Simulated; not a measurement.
# BN, r2SCAN: a self-consistent calculation at fixed positions

Program: an electronic-structure code (development build), plane waves with its own PAW datasets. The cell is strained, with displaced atoms. It was generated, and needn't be a real material.

## Input

Lengths are in Å, energies in eV and positions fractional. Keys for the starting density, mixing and convergence are left out.

```yaml
crystal:
  lattice:
    - [0.009063, 1.774403, 1.778168]
    - [1.779107, 0.008452, 1.778779]
    - [1.788328, 1.784235, -0.000768]
  atoms:
    - { symbol: B, position: [0.00297, 0.991404, 0.020376] }
    - { symbol: "N", position: [0.250811, 0.24422, 0.262177] }
kpoints:
  mp_grid: { grid: [9, 9, 9], shift: [0.0, 0.0, 0.5] }
magnetization:
  spin_polarized: false
scf:
  occupations: { method: gaussian, width: 0.1236 }
  lower_state_search: "off"
hamiltonian:
  pseudopotentials: { kind: paw }
  xc: r2scan
basis:
  ecutwfc: 500
```

## Result

- Free energy: -543.9684 eV per cell, -271.9842 eV per atom (its zero depends on the PAW datasets)
- Energy extrapolated to zero smearing: -543.9684 eV per cell
- Valence electrons: 8
- k-points at the start of the run: 365
- Spin: not polarised

Electrons near each atom are the smooth valence density's integral over a sphere (radii in Å: B 1.15, N 1.02). The spheres may overlap, only waves up to 11 Å⁻¹ are summed, and the values aren't ionic charges.

| Atom | Electrons |
|---|---|
| B 1 | 4.52 |
| N 2 | 5.63 |

Long-wave Fourier components of the smooth valence density, as its integral over the cell times exp(-iG·r), in electrons:

| h k l | d, Å | Re | Im |
|---|---|---|---|
| 0 0 1 | 2.060 | 0.42 | -2.40 |
| 1 1 1 | 2.059 | 0.70 | 2.27 |
| 0 1 0 | 2.046 | 0.67 | -2.27 |
| 1 0 0 | 2.045 | 0.57 | -2.31 |
| 0 1 1 | 1.779 | -1.40 | 0.04 |
| 1 1 0 | 1.779 | -1.40 | -0.04 |
| 1 0 1 | 1.775 | -1.39 | 0.09 |
| 1 1 2 | 1.263 | 0.55 | -0.07 |
| 1 0 -1 | 1.258 | 0.54 | 0.04 |
| 1 2 1 | 1.258 | 0.53 | 0.00 |
| 0 1 -1 | 1.257 | 0.54 | 0.06 |
| 2 1 1 | 1.256 | 0.53 | -0.02 |
| 1 -1 0 | 1.250 | 0.51 | -0.02 |
| 0 1 2 | 1.076 | -0.09 | 0.23 |

This state isn't known to be the ground state.
